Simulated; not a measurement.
# K2S2Rb2, a composed functional: a self-consistent calculation at fixed positions

Program: an electronic-structure code (development build), plane waves with its own PAW datasets. The cell is a known structure type with other elements put in, at an estimated volume, with no exact symmetry. It was generated, and needn't be a real material.

## Input

Lengths are in Å, energies in eV and positions fractional. Keys for the starting density, mixing and convergence are left out.

```yaml
crystal:
  lattice:
    - [4.84451511, 0.01153238, -0.0018992]
    - [0.01153238, 4.93000959, -0.00164211]
    - [-0.00311453, -0.00269384, 8.23805076]
  atoms:
    - { symbol: K, position: [0.958615, 0.024516, 0.001122] }
    - { symbol: K, position: [0.52268, 0.538789, 0.038799] }
    - { symbol: S, position: [0.00088, 0.443726, 0.195313] }
    - { symbol: S, position: [0.556878, 0.949931, 0.826718] }
    - { symbol: Rb, position: [0.987201, 0.588339, 0.663931] }
    - { symbol: Rb, position: [0.542835, 0.044632, 0.352007] }
kpoints:
  mp_grid: { grid: [4, 4, 3], shift: [0.0, 0.0, 0.5] }
magnetization:
  spin_polarized: false
scf:
  occupations: { method: fermi_dirac, width: 0.0167 }
  lower_state_search: "off"
hamiltonian:
  pseudopotentials: { kind: paw }
  xc: { exchange: { slater: 0.78, rpw86: 0.22 }, correlation: vwn5 }
basis:
  ecutwfc: 420
```

## Result

- Free energy: -11219.4186 eV per cell, -1869.9031 eV per atom (its zero depends on the PAW datasets)
- Energy extrapolated to zero smearing: -11219.4186 eV per cell
- Valence electrons: 48
- k-points at the start of the run: 26
- Spin: not polarised

Electrons near each atom are the smooth valence density's integral over a sphere (radii in Å: K 1.40, S 1.32, Rb 1.40). The spheres may overlap, only waves up to 11 Å⁻¹ are summed, and the values aren't ionic charges.

| Atom | Electrons |
|---|---|
| K 1 | 8.10 |
| K 2 | 8.02 |
| S 3 | 5.32 |
| S 4 | 5.35 |
| Rb 5 | 7.45 |
| Rb 6 | 7.44 |

Long-wave Fourier components of the smooth valence density, as the integral over the cell of the density times exp(-iG·r), in electrons:

| h k l | d, Å | Re | Im |
|---|---|---|---|
| 0 0 1 | 8.238 | 11.8 | -1.87 |
| 0 1 0 | 4.930 | 0.89 | 2.05 |
| 1 0 0 | 4.845 | 0.36 | 6.55 |
| 0 1 -1 | 4.231 | 6.20 | -0.16 |
| 0 1 1 | 4.229 | -6.08 | 0.21 |
| 1 0 -1 | 4.177 | 0.26 | -1.24 |
| 1 0 1 | 4.175 | -0.29 | 5.33 |
| 0 0 2 | 4.119 | 1.95 | -1.86 |
| 1 1 0 | 3.464 | -4.21 | 2.25 |
| 1 -1 0 | 3.447 | -3.77 | 3.16 |
| 1 1 -1 | 3.194 | 13.7 | -2.54 |
| 1 1 1 | 3.192 | 10.8 | -5.73 |
| 1 -1 -1 | 3.180 | 10.9 | 5.51 |
| 1 -1 1 | 3.180 | 14.3 | 4.96 |

This state isn't known to be the ground state.
